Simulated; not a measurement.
# EuGeMn4Li2, PBE +U: a self-consistent calculation at fixed positions

Program: an electronic-structure code (development build), plane waves with its own PAW datasets. The cell is a known structure type with other elements put in, at an estimated volume. It was generated, and needn't be a real material.

## Input

Lengths are in Å, energies in eV and positions fractional. Keys for the starting density, mixing and convergence are left out.

```yaml
crystal:
  lattice:
    - [-3.09417523, 3.09417523, 3.63848205]
    - [3.09417523, -3.09417523, 3.63848205]
    - [3.09417523, 3.09417523, -3.63848205]
  atoms:
    - { symbol: Eu, position: [0.0, 0.0, 0.0], spin: 7.0 }
    - { symbol: Ge, position: [0.5, 0.5, 0.0] }
    - { symbol: Mn, position: [0.46722, 0.46722, 0.60724], spin: -4.5 }
    - { symbol: Mn, position: [0.53278, 0.14002, 0.0], spin: 4.5 }
    - { symbol: Mn, position: [0.85998, 0.85998, 0.39276], spin: -4.5 }
    - { symbol: Mn, position: [0.14002, 0.53278, 0.0], spin: 4.5 }
    - { symbol: Li, position: [0.75, 0.25, 0.5] }
    - { symbol: Li, position: [0.25, 0.75, 0.5] }
kpoints:
  mp_grid: { grid: [4, 4, 4], shift: [0.0, 0.0, 0.0] }
magnetization:
  spin_polarized: true
scf:
  occupations: { method: gaussian, width: 0.2497 }
hamiltonian:
  pseudopotentials: { kind: paw }
  xc: pbe
  hubbard: { projectors: atomic, sites: [{ species: Eu, l: f, u_eff: 2.7 }] }
basis:
  ecutwfc: 420
```

## Result

- Free energy: -29056.4028 eV per cell, -3632.0504 eV per atom (its zero depends on the PAW datasets)
- Energy extrapolated to zero smearing: -29056.2920 eV per cell
- Valence electrons: 97
- k-points at the start of the run: 18
- Spin: collinear
- Total spin moment of the cell: about -5.6 μB

Electrons near each atom are the smooth valence density's integral over a sphere (radii in Å: Eu 1.40, Ge 1.40, Mn 1.40, Li 1.40). The spheres may overlap, only waves up to 11 Å⁻¹ are summed, and the values aren't ionic charges. The spin moments are the program's own, from other spheres that don't overlap.

| Atom | Electrons | Spin moment, μB |
|---|---|---|
| Eu 1 | 15.02 | 6.79 |
| Ge 2 | 14.24 | 0.07 |
| Mn 3 | 14.47 | -2.88 |
| Mn 4 | 14.47 | -2.88 |
| Mn 5 | 14.47 | -2.88 |
| Mn 6 | 14.47 | -2.88 |
| Li 7 | 3.22 | 0.01 |
| Li 8 | 3.22 | 0.01 |

Eigenvalues of the Hubbard occupation matrices (spin up; spin down):

- Eu 1 4f: 0.93 0.96 0.96 0.97 0.97 0.98 0.98; 0.00 0.00 0.00 0.00 0.00 0.01 0.01

Long-wave Fourier components of the smooth valence density, as its integral over the cell times exp(-iG·r), in electrons:

| h k l | d, Å | Re | Im |
|---|---|---|---|
| 0 1 0 | 4.714 | -7.44 | 0.00 |
| 0 1 -1 | 4.714 | -7.44 | 0.00 |
| 1 0 0 | 4.714 | -7.44 | 0.00 |
| 1 0 -1 | 4.714 | -7.44 | 0.00 |
| 0 0 1 | 4.376 | 25.1 | 0.00 |
| 1 -1 0 | 4.376 | 25.1 | 0.00 |
| 1 1 -1 | 3.639 | -3.64 | 0.00 |
| 1 -1 1 | 3.094 | -9.25 | 0.00 |
| 1 -1 -1 | 3.094 | -9.25 | 0.00 |
| 0 2 -1 | 2.798 | 19.9 | -31.2 |
| 1 1 0 | 2.798 | 19.9 | 31.2 |
| 1 1 -2 | 2.798 | 19.9 | 31.2 |
| 2 0 -1 | 2.798 | 19.9 | -31.2 |
| 0 1 1 | 2.587 | 4.55 | -19.0 |

This state isn't known to be the ground state.
